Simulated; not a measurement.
# FTeAg5S2, PBE: a self-consistent calculation at fixed positions

Program: an electronic-structure code (development build), plane waves with its own PAW datasets. The cell is a known structure type with other elements put in, at an estimated volume. It was generated, and needn't be a real material.

## Input

Lengths are in Å, energies in eV and positions fractional. Keys for the starting density, mixing and convergence are left out.

```yaml
crystal:
  lattice:
    - [4.143151, 0.0, 0.0]
    - [0.0, 4.143151, 0.0]
    - [0.0, 0.0, 10.798111]
  atoms:
    - { symbol: F, position: [0.5, 0.5, 0.5] }
    - { symbol: Te, position: [0.5, 0.5, 0.0] }
    - { symbol: Ag, position: [0.0, 0.0, 0.0] }
    - { symbol: Ag, position: [0.0, 0.5, 0.19644] }
    - { symbol: Ag, position: [0.5, 0.0, 0.19644] }
    - { symbol: Ag, position: [0.0, 0.5, 0.80356] }
    - { symbol: Ag, position: [0.5, 0.0, 0.80356] }
    - { symbol: S, position: [0.0, 0.0, 0.31865] }
    - { symbol: S, position: [0.0, 0.0, 0.68135] }
kpoints:
  mp_grid: { grid: [4, 4, 2], shift: [0.0, 0.0, 0.5] }
magnetization:
  spin_polarized: false
scf:
  occupations: { method: fermi_dirac }
  lower_state_search: "off"
hamiltonian:
  pseudopotentials: { kind: paw }
  xc: pbe
basis:
  ecutwfc: 420
```

## Result

- Free energy: -47541.5526 eV per cell, -5282.3947 eV per atom (its zero depends on the PAW datasets)
- Energy extrapolated to zero smearing: -47541.4123 eV per cell
- Valence electrons: 130
- k-points at the start of the run: 6
- Spin: not polarised

Electrons near each atom are the smooth valence density's integral over a sphere (radii in Å: F 0.96, Te 1.40, Ag 1.40, S 1.32). The spheres may overlap, only waves up to 11 Å⁻¹ are summed, and the values aren't ionic charges.

| Atom | Electrons |
|---|---|
| F 1 | 6.48 |
| Te 2 | 14.14 |
| Ag 3 | 18.10 |
| Ag 4 | 18.17 |
| Ag 5 | 18.17 |
| Ag 6 | 18.17 |
| Ag 7 | 18.17 |
| S 8 | 5.24 |
| S 9 | 5.24 |

Long-wave Fourier components of the smooth valence density, as its integral over the cell times exp(-iG·r), in electrons:

| h k l | d, Å | Re | Im |
|---|---|---|---|
| 0 0 1 | 10.798 | 45.8 | 0.00 |
| 0 0 2 | 5.399 | -21.1 | 0.00 |
| 0 1 0 | 4.143 | 4.76 | 0.00 |
| 1 0 0 | 4.143 | 4.76 | 0.00 |
| 0 1 1 | 3.868 | 6.59 | 0.00 |
| 0 1 -1 | 3.868 | 6.59 | 0.00 |
| 1 0 1 | 3.868 | 6.59 | 0.00 |
| 1 0 -1 | 3.868 | 6.59 | 0.00 |
| 0 0 3 | 3.599 | -22.8 | 0.00 |
| 0 1 2 | 3.287 | -6.35 | 0.00 |
| 0 1 -2 | 3.287 | -6.35 | 0.00 |
| 1 0 2 | 3.287 | -6.35 | 0.00 |
| 1 0 -2 | 3.287 | -6.35 | 0.00 |
| 1 1 0 | 2.930 | -17.7 | 0.00 |

This state isn't known to be the ground state.
